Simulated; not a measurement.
# Na2Fe2F6, B3LYP: a self-consistent calculation at fixed positions

Program: an electronic-structure code (development build), plane waves with its own PAW datasets. The cell matches entry 4341415 of the Crystallography Open Database, at 1.023 times its volume per atom.

## Input

Lengths are in Å, energies in eV and positions fractional. Keys for the starting density, mixing and convergence are left out.

```yaml
crystal:
  lattice:
    - [3.161918, 0.0, 0.0]
    - [1.580959, -5.143681, 0.0]
    - [0.0, 0.0, -7.516223]
  atoms:
    - { symbol: Na, position: [0.7457, 0.5086, 0.75] }
    - { symbol: Na, position: [0.2543, 0.4914, 0.25] }
    - { symbol: Fe, position: [0.0, 0.0, 0.0] }
    - { symbol: Fe, position: [0.0, 0.0, 0.5] }
    - { symbol: F, position: [0.0842, 0.8316, 0.75] }
    - { symbol: F, position: [0.9158, 0.1684, 0.25] }
    - { symbol: F, position: [0.6278, 0.7444, 0.0563] }
    - { symbol: F, position: [0.3722, 0.2556, 0.5563] }
    - { symbol: F, position: [0.3722, 0.2556, 0.9437] }
    - { symbol: F, position: [0.6278, 0.7444, 0.4437] }
kpoints:
  mp_grid: { grid: [4, 2, 2], shift: [0, 0, 0] }
magnetization:
  spin_polarized: false
scf:
  occupations: { method: fermi_dirac }
hamiltonian:
  pseudopotentials: { kind: paw }
  xc: b3lyp
basis:
  ecutwfc: 420
```

## Result

The hybrid ran on the mesh above. Its free energy and density were then corrected to a 6×4×3 mesh, by adding the change that a BLYP run showed between the two meshes.

- Free energy: -16823.4803 eV per cell, -1682.3480 eV per atom (its zero depends on the PAW datasets)
- Valence electrons: 92
- k-points at the start of the run: 12
- Spin: not polarised

Electrons near each atom are the smooth valence density's integral over a sphere (radii in Å: Na 1.40, Fe 1.40, F 0.96). The spheres may overlap, only waves up to 11 Å⁻¹ are summed, and the values aren't ionic charges.

| Atom | Electrons |
|---|---|
| Na 1 | 8.29 |
| Na 2 | 8.29 |
| Fe 3 | 15.40 |
| Fe 4 | 15.40 |
| F 5 | 6.75 |
| F 6 | 6.75 |
| F 7 | 6.72 |
| F 8 | 6.72 |
| F 9 | 6.72 |
| F 10 | 6.72 |

Long-wave Fourier components of the smooth valence density, as its integral over the cell times exp(-iG·r), in electrons:

| h k l | d, Å | Re | Im |
|---|---|---|---|
| 0 1 0 | 5.144 | 17.6 | 0.00 |
| 0 1 1 | 4.245 | -3.09 | 0.00 |
| 0 1 -1 | 4.245 | 3.09 | 0.00 |
| 0 0 2 | 3.758 | 16.9 | 0.00 |
| 0 1 2 | 3.034 | 30.1 | 0.00 |
| 0 1 -2 | 3.034 | 30.1 | 0.00 |
| 1 0 0 | 3.022 | 16.5 | 0.00 |
| 1 1 0 | 3.022 | 16.5 | 0.00 |
| 1 0 1 | 2.804 | -2.29 | 0.00 |
| 1 0 -1 | 2.804 | 2.29 | 0.00 |
| 1 1 1 | 2.804 | 2.29 | 0.00 |
| 1 1 -1 | 2.804 | -2.29 | 0.00 |
| 0 2 0 | 2.572 | 7.85 | 0.00 |
| 0 2 1 | 2.433 | -7.33 | 0.00 |

This state isn't known to be the ground state.
